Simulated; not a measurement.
# S4Sb4I4, a composed functional: a self-consistent calculation at fixed positions

Program: an electronic-structure code (development build), plane waves with its own PAW datasets. The cell matches entry 1537520 of the Crystallography Open Database, at 0.979 times its volume per atom.

## Input

Lengths are in Å, energies in eV and positions fractional. Keys for the starting density, mixing and convergence are left out.

```yaml
crystal:
  lattice:
    - [8.46110854, 0.0, 0.0]
    - [0.0, 10.05997999, 0.0]
    - [0.0, 0.0, 4.07166022]
  atoms:
    - { symbol: S, position: [0.8404, 0.0498, 0.25] }
    - { symbol: S, position: [0.1596, 0.9502, 0.75] }
    - { symbol: S, position: [0.3404, 0.4502, 0.25] }
    - { symbol: S, position: [0.6596, 0.5498, 0.75] }
    - { symbol: Sb, position: [0.1189, 0.1243, 0.25] }
    - { symbol: Sb, position: [0.8811, 0.8757, 0.75] }
    - { symbol: Sb, position: [0.6189, 0.3757, 0.25] }
    - { symbol: Sb, position: [0.3811, 0.6243, 0.75] }
    - { symbol: I, position: [0.508, 0.8276, 0.25] }
    - { symbol: I, position: [0.492, 0.1724, 0.75] }
    - { symbol: I, position: [0.008, 0.6724, 0.25] }
    - { symbol: I, position: [0.992, 0.3276, 0.75] }
kpoints:
  mp_grid: { grid: [2, 2, 5], shift: [0.5, 0.5, 0.5] }
magnetization:
  spin_polarized: false
scf:
  occupations: { method: methfessel_paxton, width: 0.0188 }
  lower_state_search: "off"
hamiltonian:
  pseudopotentials: { kind: paw }
  xc: { exchange: { b88: 0.77, pbe: 0.23 }, correlation: lda }
basis:
  ecutwfc: 420
```

## Result

- Free energy: -60284.8320 eV per cell, -5023.7360 eV per atom (its zero depends on the PAW datasets)
- Energy extrapolated to zero smearing: -60284.8320 eV per cell
- Valence electrons: 152
- k-points at the start of the run: 3
- Spin: not polarised

Electrons near each atom are the smooth valence density's integral over a sphere (radii in Å: S 1.32, Sb 1.40, I 1.40). The spheres may overlap, only waves up to 11 Å⁻¹ are summed, and the values aren't ionic charges.

| Atom | Electrons |
|---|---|
| S 1 | 5.34 |
| S 2 | 5.34 |
| S 3 | 5.34 |
| S 4 | 5.34 |
| Sb 5 | 12.94 |
| Sb 6 | 12.94 |
| Sb 7 | 12.94 |
| Sb 8 | 12.94 |
| I 9 | 15.14 |
| I 10 | 15.14 |
| I 11 | 15.14 |
| I 12 | 15.14 |

Long-wave Fourier components of the smooth valence density, as its integral over the cell times exp(-iG·r), in electrons:

| h k l | d, Å | Re | Im |
|---|---|---|---|
| 1 1 0 | 6.475 | 9.25 | 0.00 |
| 1 -1 0 | 6.475 | 9.25 | 0.00 |
| 0 2 0 | 5.030 | -16.2 | 0.00 |
| 1 2 0 | 4.324 | -24.2 | 0.00 |
| 1 -2 0 | 4.324 | 24.2 | 0.00 |
| 2 0 0 | 4.231 | 47.5 | 0.00 |
| 2 1 0 | 3.900 | -21.1 | 0.00 |
| 2 -1 0 | 3.900 | 21.1 | 0.00 |
| 0 1 1 | 3.774 | 8.98 | 0.00 |
| 0 1 -1 | 3.774 | -8.98 | 0.00 |
| 1 1 1 | 3.447 | -7.36 | 0.00 |
| 1 1 -1 | 3.447 | 7.36 | 0.00 |
| 1 -1 1 | 3.447 | -7.36 | 0.00 |
| 1 -1 -1 | 3.447 | 7.36 | 0.00 |

This state isn't known to be the ground state.
